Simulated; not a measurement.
# Ni2Al4O8, r2SCAN: a self-consistent calculation at fixed positions

Program: an electronic-structure code (development build), plane waves with its own PAW datasets. The cell is a known structure type with other elements put in, at an estimated volume. It was generated, and needn't be a real material.

## Input

Lengths are in Å, energies in eV and positions fractional. Keys for the starting density, mixing and convergence are left out.

```yaml
crystal:
  lattice:
    - [0.0, 3.99625358, 3.99625358]
    - [3.99625358, 0.0, 3.99625358]
    - [3.99625358, 3.99625358, 0.0]
  atoms:
    - { symbol: Ni, position: [0.125, 0.125, 0.125] }
    - { symbol: Ni, position: [0.875, 0.875, 0.875] }
    - { symbol: Al, position: [0.5, 0.5, 0.5] }
    - { symbol: Al, position: [0.0, 0.5, 0.5] }
    - { symbol: Al, position: [0.5, 0.5, 0.0] }
    - { symbol: Al, position: [0.5, 0.0, 0.5] }
    - { symbol: O, position: [0.2654, 0.2654, 0.2654] }
    - { symbol: O, position: [0.2962, 0.7346, 0.7346] }
    - { symbol: O, position: [0.2654, 0.2654, 0.7038] }
    - { symbol: O, position: [0.7346, 0.2962, 0.7346] }
    - { symbol: O, position: [0.7038, 0.2654, 0.2654] }
    - { symbol: O, position: [0.7346, 0.7346, 0.7346] }
    - { symbol: O, position: [0.2654, 0.7038, 0.2654] }
    - { symbol: O, position: [0.7346, 0.7346, 0.2962] }
kpoints:
  mp_grid: { grid: [4, 4, 4], shift: [0.0, 0.0, 0.0] }
magnetization:
  spin_polarized: false
scf:
  occupations: { method: fermi_dirac }
  lower_state_search: "off"
hamiltonian:
  pseudopotentials: { kind: paw }
  xc: r2scan
basis:
  ecutwfc: 500
```

## Result

- Free energy: -18414.0956 eV per cell, -1315.2925 eV per atom (its zero depends on the PAW datasets)
- Energy extrapolated to zero smearing: -18413.8732 eV per cell
- Valence electrons: 96
- k-points at the start of the run: 8
- Spin: not polarised

Electrons near each atom are the smooth valence density's integral over a sphere (radii in Å: Ni 1.38, Al 1.40, O 0.95). The spheres may overlap, only waves up to 11 Å⁻¹ are summed, and the values aren't ionic charges.

| Atom | Electrons |
|---|---|
| Ni 1 | 17.88 |
| Ni 2 | 17.88 |
| Al 3 | 4.17 |
| Al 4 | 4.17 |
| Al 5 | 4.17 |
| Al 6 | 4.17 |
| O 7 | 5.92 |
| O 8 | 5.92 |
| O 9 | 5.92 |
| O 10 | 5.92 |
| O 11 | 5.92 |
| O 12 | 5.92 |
| O 13 | 5.92 |
| O 14 | 5.92 |

Long-wave Fourier components of the smooth valence density, as its integral over the cell times exp(-iG·r), in electrons:

| h k l | d, Å | Re | Im |
|---|---|---|---|
| 0 0 1 | 4.614 | 13.1 | 0.00 |
| 0 1 0 | 4.614 | 13.1 | 0.00 |
| 1 0 0 | 4.614 | 13.1 | 0.00 |
| 1 1 1 | 4.614 | -13.1 | 0.00 |
| 0 1 -1 | 2.826 | 27.6 | 0.00 |
| 1 0 -1 | 2.826 | 27.6 | 0.00 |
| 1 1 2 | 2.826 | -27.6 | 0.00 |
| 1 2 1 | 2.826 | -27.6 | 0.00 |
| 1 -1 0 | 2.826 | 27.6 | 0.00 |
| 2 1 1 | 2.826 | -27.6 | 0.00 |
| 1 1 -1 | 2.410 | 15.6 | 0.00 |
| 1 2 0 | 2.410 | -15.6 | 0.00 |
| 2 1 0 | 2.410 | -15.6 | 0.00 |
| 2 2 1 | 2.410 | -15.6 | 0.00 |

This state isn't known to be the ground state.
